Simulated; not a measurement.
# NaK3CdAs2, r2SCAN: a self-consistent calculation at fixed positions

Program: an electronic-structure code (development build), plane waves with its own PAW datasets. The cell is a crystal's, with a point defect. It was generated, and needn't be a real material.

## Input

Lengths are in Å, energies in eV and positions fractional. Keys for the starting density, mixing and convergence are left out.

```yaml
crystal:
  lattice:
    - [5.834506, -0.05022, -0.059659]
    - [-2.960745, 4.986771, 0.081608]
    - [-3.026855, 1.77431, 9.280118]
  atoms:
    - { symbol: Na, position: [0.213137, 0.789155, 0.633642] }
    - { symbol: K, position: [0.839675, 0.232626, 0.354332] }
    - { symbol: K, position: [0.399017, 0.589102, 0.184728] }
    - { symbol: K, position: [0.53826, 0.335336, 0.79955] }
    - { symbol: Cd, position: [0.959848, 0.969265, 0.001063] }
    - { symbol: As, position: [0.105829, 0.939382, 0.274402] }
    - { symbol: As, position: [0.920566, 0.079537, 0.752891] }
kpoints:
  mp_grid: { grid: [4, 4, 2], shift: [0.0, 0.0, 0.5] }
magnetization:
  spin_polarized: false
scf:
  occupations: { method: fermi_dirac }
  lower_state_search: "off"
hamiltonian:
  pseudopotentials: { kind: paw }
  xc: r2scan
basis:
  ecutwfc: 500
```

## Result

- Free energy: -24116.3354 eV per cell, -3445.1908 eV per atom (its zero depends on the PAW datasets)
- Energy extrapolated to zero smearing: -24116.3347 eV per cell
- Valence electrons: 86
- k-points at the start of the run: 16
- Spin: not polarised

Electrons near each atom are the smooth valence density's integral over a sphere (radii in Å: Na 1.40, K 1.40, Cd 1.40, As 1.40). The spheres may overlap, only waves up to 11 Å⁻¹ are summed, and the values aren't ionic charges.

| Atom | Electrons |
|---|---|
| Na 1 | 8.13 |
| K 2 | 7.84 |
| K 3 | 7.84 |
| K 4 | 7.85 |
| Cd 5 | 18.92 |
| As 6 | 14.01 |
| As 7 | 14.12 |

Long-wave Fourier components of the smooth valence density, as its integral over the cell times exp(-iG·r), in electrons:

| h k l | d, Å | Re | Im |
|---|---|---|---|
| 0 0 1 | 9.230 | 12.2 | 0.10 |
| 1 -1 -1 | 5.008 | 29.6 | 3.97 |
| 1 0 0 | 4.906 | 31.3 | -1.65 |
| 0 1 0 | 4.865 | 33.3 | 0.29 |
| 1 -1 0 | 4.715 | 22.4 | 1.19 |
| 1 0 -1 | 4.706 | 16.3 | 7.45 |
| 0 1 1 | 4.700 | 18.6 | 3.26 |
| 0 0 2 | 4.615 | -21.0 | 2.07 |
| 1 -1 -2 | 4.144 | -1.08 | -1.93 |
| 1 0 1 | 4.035 | -1.37 | 4.16 |
| 0 1 -1 | 3.994 | 1.17 | -1.06 |
| 0 1 2 | 3.733 | 17.0 | 11.3 |
| 1 0 -2 | 3.721 | 16.1 | 1.29 |
| 1 -1 1 | 3.687 | 19.2 | 2.00 |

This state isn't known to be the ground state.
